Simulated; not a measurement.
# RbF3V, a composed functional: a self-consistent calculation at fixed positions

Program: an electronic-structure code (development build), plane waves with its own PAW datasets. The cell matches entry 4344528 of the Crystallography Open Database, at 1.048 times its volume per atom.

## Input

Lengths are in Å, energies in eV and positions fractional. Keys for the starting density, mixing and convergence are left out.

```yaml
crystal:
  lattice:
    - [4.247776, 0.0, 0.0]
    - [0.0, 4.247776, 0.0]
    - [0.0, 0.0, 4.247776]
  atoms:
    - { symbol: Rb, position: [0.0, 0.0, 0.0] }
    - { symbol: F, position: [0.5, 0.5, 0.0] }
    - { symbol: F, position: [0.0, 0.5, 0.5] }
    - { symbol: F, position: [0.5, 0.0, 0.5] }
    - { symbol: V, position: [0.5, 0.5, 0.5], spin: 2.0 }
kpoints:
  mp_grid: { grid: [4, 4, 4], shift: [0, 0, 0] }
magnetization:
  spin_polarized: true
scf:
  occupations: { method: fermi_dirac }
hamiltonian:
  pseudopotentials: { kind: paw }
  xc:
    exchange: pbe
    correlation: pbe
    exx: { coeff: 0.196, omega: 0.13 }
basis:
  ecutwfc: 420
```

## Result

- Free energy: -8611.5483 eV per cell, -1722.3097 eV per atom (its zero depends on the PAW datasets)
- Energy extrapolated to zero smearing: -8611.5483 eV per cell
- Valence electrons: 43
- k-points at the start of the run: 10
- Spin: collinear
- Total spin moment of the cell: about 3.0 μB

Electrons near each atom are the smooth valence density's integral over a sphere (radii in Å: Rb 1.40, F 0.96, V 1.40). The spheres may overlap, only waves up to 11 Å⁻¹ are summed, and the values aren't ionic charges. The spin moments are the program's own, from other spheres that don't overlap.

| Atom | Electrons | Spin moment, μB |
|---|---|---|
| Rb 1 | 7.47 | 0.00 |
| F 2 | 6.75 | 0.02 |
| F 3 | 6.75 | 0.02 |
| F 4 | 6.75 | 0.02 |
| V 5 | 12.06 | 2.31 |

Long-wave Fourier components of the smooth valence density, as its integral over the cell times exp(-iG·r), in electrons:

| h k l | d, Å | Re | Im |
|---|---|---|---|
| 0 0 1 | 4.248 | -10.5 | 0.00 |
| 0 1 0 | 4.248 | -10.5 | 0.00 |
| 1 0 0 | 4.248 | -10.5 | 0.00 |
| 0 1 1 | 3.004 | 7.01 | 0.00 |
| 0 1 -1 | 3.004 | 7.01 | 0.00 |
| 1 0 1 | 3.004 | 7.01 | 0.00 |
| 1 0 -1 | 3.004 | 7.01 | 0.00 |
| 1 1 0 | 3.004 | 7.01 | 0.00 |
| 1 -1 0 | 3.004 | 7.01 | 0.00 |
| 1 1 1 | 2.453 | 10.4 | 0.00 |
| 1 1 -1 | 2.453 | 10.4 | 0.00 |
| 1 -1 1 | 2.453 | 10.4 | 0.00 |
| 1 -1 -1 | 2.453 | 10.4 | 0.00 |
| 0 0 2 | 2.124 | 21.2 | 0.00 |

This state isn't known to be the ground state.
